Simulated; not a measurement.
# F2O2I2Be4, PBE: a self-consistent calculation at fixed positions

Program: an electronic-structure code (development build), plane waves with its own PAW datasets. The cell is a known structure type with other elements put in, at an estimated volume. It was generated, and needn't be a real material.

## Input

Lengths are in Å, energies in eV and positions fractional. Keys for the starting density, mixing and convergence are left out.

```yaml
crystal:
  lattice:
    - [-5.236439, 0.0, 0.0]
    - [0.0, -5.213498, 0.0]
    - [0.0, 2.606749, 5.708365]
  atoms:
    - { symbol: F, position: [0.5, 0.25, 0.5] }
    - { symbol: F, position: [0.5, 0.75, 0.5] }
    - { symbol: O, position: [0.0, 0.25, 0.5] }
    - { symbol: O, position: [0.0, 0.75, 0.5] }
    - { symbol: I, position: [0.7773, 0.25, 0.0] }
    - { symbol: I, position: [0.2227, 0.75, 0.0] }
    - { symbol: Be, position: [0.77954, 0.89651, 0.29302] }
    - { symbol: Be, position: [0.22046, 0.39651, 0.29302] }
    - { symbol: Be, position: [0.77954, 0.60349, 0.70698] }
    - { symbol: Be, position: [0.22046, 0.10349, 0.70698] }
kpoints:
  mp_grid: { grid: [4, 4, 3], shift: [0.5, 0.0, 0.0] }
magnetization:
  spin_polarized: false
scf:
  occupations: { method: gaussian, width: 0.0822 }
  lower_state_search: "off"
hamiltonian:
  pseudopotentials: { kind: paw }
  xc: pbe
basis:
  ecutwfc: 420
```

## Result

- Free energy: -18144.3354 eV per cell, -1814.4335 eV per atom (its zero depends on the PAW datasets)
- Energy extrapolated to zero smearing: -18144.3278 eV per cell
- Valence electrons: 68
- k-points at the start of the run: 14
- Spin: not polarised

Electrons near each atom are the smooth valence density's integral over a sphere (radii in Å: F 0.96, O 0.95, I 1.40, Be 1.31). The spheres may overlap, only waves up to 11 Å⁻¹ are summed, and the values aren't ionic charges.

| Atom | Electrons |
|---|---|
| F 1 | 6.62 |
| F 2 | 6.62 |
| O 3 | 5.48 |
| O 4 | 5.48 |
| I 5 | 15.08 |
| I 6 | 15.08 |
| Be 7 | 1.17 |
| Be 8 | 1.17 |
| Be 9 | 1.17 |
| Be 10 | 1.17 |

Long-wave Fourier components of the smooth valence density, as its integral over the cell times exp(-iG·r), in electrons:

| h k l | d, Å | Re | Im |
|---|---|---|---|
| 0 0 1 | 5.708 | 2.81 | 0.00 |
| 1 0 0 | 5.236 | 3.83 | 0.00 |
| 1 0 1 | 3.859 | 5.90 | 0.00 |
| 1 0 -1 | 3.859 | 5.90 | 0.00 |
| 1 1 0 | 3.515 | 21.3 | 0.00 |
| 1 1 -1 | 3.515 | 21.3 | 0.00 |
| 1 -1 0 | 3.515 | -21.3 | 0.00 |
| 1 -1 1 | 3.515 | -21.3 | 0.00 |
| 0 0 2 | 2.854 | 37.8 | 0.00 |
| 1 1 1 | 2.651 | 18.4 | 0.00 |
| 1 1 -2 | 2.651 | 18.4 | 0.00 |
| 1 -1 2 | 2.651 | -18.4 | 0.00 |
| 1 -1 -1 | 2.651 | -18.4 | 0.00 |
| 2 0 0 | 2.618 | 0.84 | 0.00 |

This state isn't known to be the ground state.
